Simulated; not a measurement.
# Tm2O8Cr2, PBE: a self-consistent calculation at fixed positions

Program: an electronic-structure code (development build), plane waves with its own PAW datasets. The cell is a slab in vacuum. It was generated, and needn't be a real material.

## Input

Lengths are in Å, energies in eV and positions fractional. Keys for the starting density, mixing and convergence are left out.

```yaml
crystal:
  lattice:
    - [5.675384, 0.0, 0.0]
    - [-1.654599, -5.829501, 0.0]
    - [0.0, 0.0, 13.058151]
  atoms:
    - { symbol: Tm, position: [0.59777, 0.452509, 0.131582] }
    - { symbol: Tm, position: [0.98466, 0.985053, 0.230857] }
    - { symbol: O, position: [0.414211, 0.649194, 0.053102] }
    - { symbol: O, position: [0.251848, 0.37664, 0.245572] }
    - { symbol: O, position: [0.762025, 0.272688, 0.267929] }
    - { symbol: O, position: [0.620206, 0.718918, 0.253656] }
    - { symbol: O, position: [0.173231, 0.812804, 0.32459] }
    - { symbol: O, position: [0.927617, 0.678883, 0.127674] }
    - { symbol: O, position: [0.815735, 0.184222, 0.087763] }
    - { symbol: O, position: [0.286117, 0.072302, 0.099265] }
    - { symbol: Cr, position: [0.202401, 0.80498, 0.043429] }
    - { symbol: Cr, position: [0.366725, 0.651383, 0.330683] }
kpoints:
  mp_grid: { grid: [4, 3, 1], shift: [0.0, 0.5, 0.0] }
magnetization:
  spin_polarized: false
scf:
  occupations: { method: fermi_dirac }
  lower_state_search: "off"
hamiltonian:
  pseudopotentials: { kind: paw }
  xc: pbe
basis:
  ecutwfc: 420
```

## Result

- Free energy: -37114.7152 eV per cell, -3092.8929 eV per atom (its zero depends on the PAW datasets)
- Energy extrapolated to zero smearing: -37114.1610 eV per cell
- Valence electrons: 122
- k-points at the start of the run: 7
- Spin: not polarised

Electrons near each atom are the smooth valence density's integral over a sphere (radii in Å: Tm 1.40, O 0.95, Cr 1.40). The spheres may overlap, only waves up to 11 Å⁻¹ are summed, and the values aren't ionic charges.

| Atom | Electrons |
|---|---|
| Tm 1 | 21.16 |
| Tm 2 | 20.94 |
| O 3 | 5.68 |
| O 4 | 5.50 |
| O 5 | 5.34 |
| O 6 | 5.71 |
| O 7 | 5.73 |
| O 8 | 5.70 |
| O 9 | 5.34 |
| O 10 | 5.61 |
| Cr 11 | 14.50 |
| Cr 12 | 14.65 |

Long-wave Fourier components of the smooth valence density, as its integral over the cell times exp(-iG·r), in electrons:

| h k l | d, Å | Re | Im |
|---|---|---|---|
| 0 0 1 | 13.058 | 40.6 | -90.1 |
| 0 0 2 | 6.529 | -29.5 | -35.5 |
| 0 1 0 | 5.830 | -4.33 | 20.2 |
| 1 0 0 | 5.460 | -0.79 | -8.61 |
| 0 1 1 | 5.323 | 7.59 | 3.80 |
| 0 1 -1 | 5.323 | -13.6 | -0.20 |
| 1 0 1 | 5.037 | -3.34 | -1.10 |
| 1 0 -1 | 5.037 | -1.87 | 4.35 |
| 1 -1 0 | 4.672 | 16.4 | -9.48 |
| 1 -1 1 | 4.399 | -0.24 | -39.9 |
| 1 -1 -1 | 4.399 | 6.51 | 1.97 |
| 0 0 3 | 4.353 | 1.20 | -3.45 |
| 0 1 2 | 4.348 | -14.7 | 9.16 |
| 0 1 -2 | 4.348 | 4.11 | -1.49 |

This state isn't known to be the ground state.
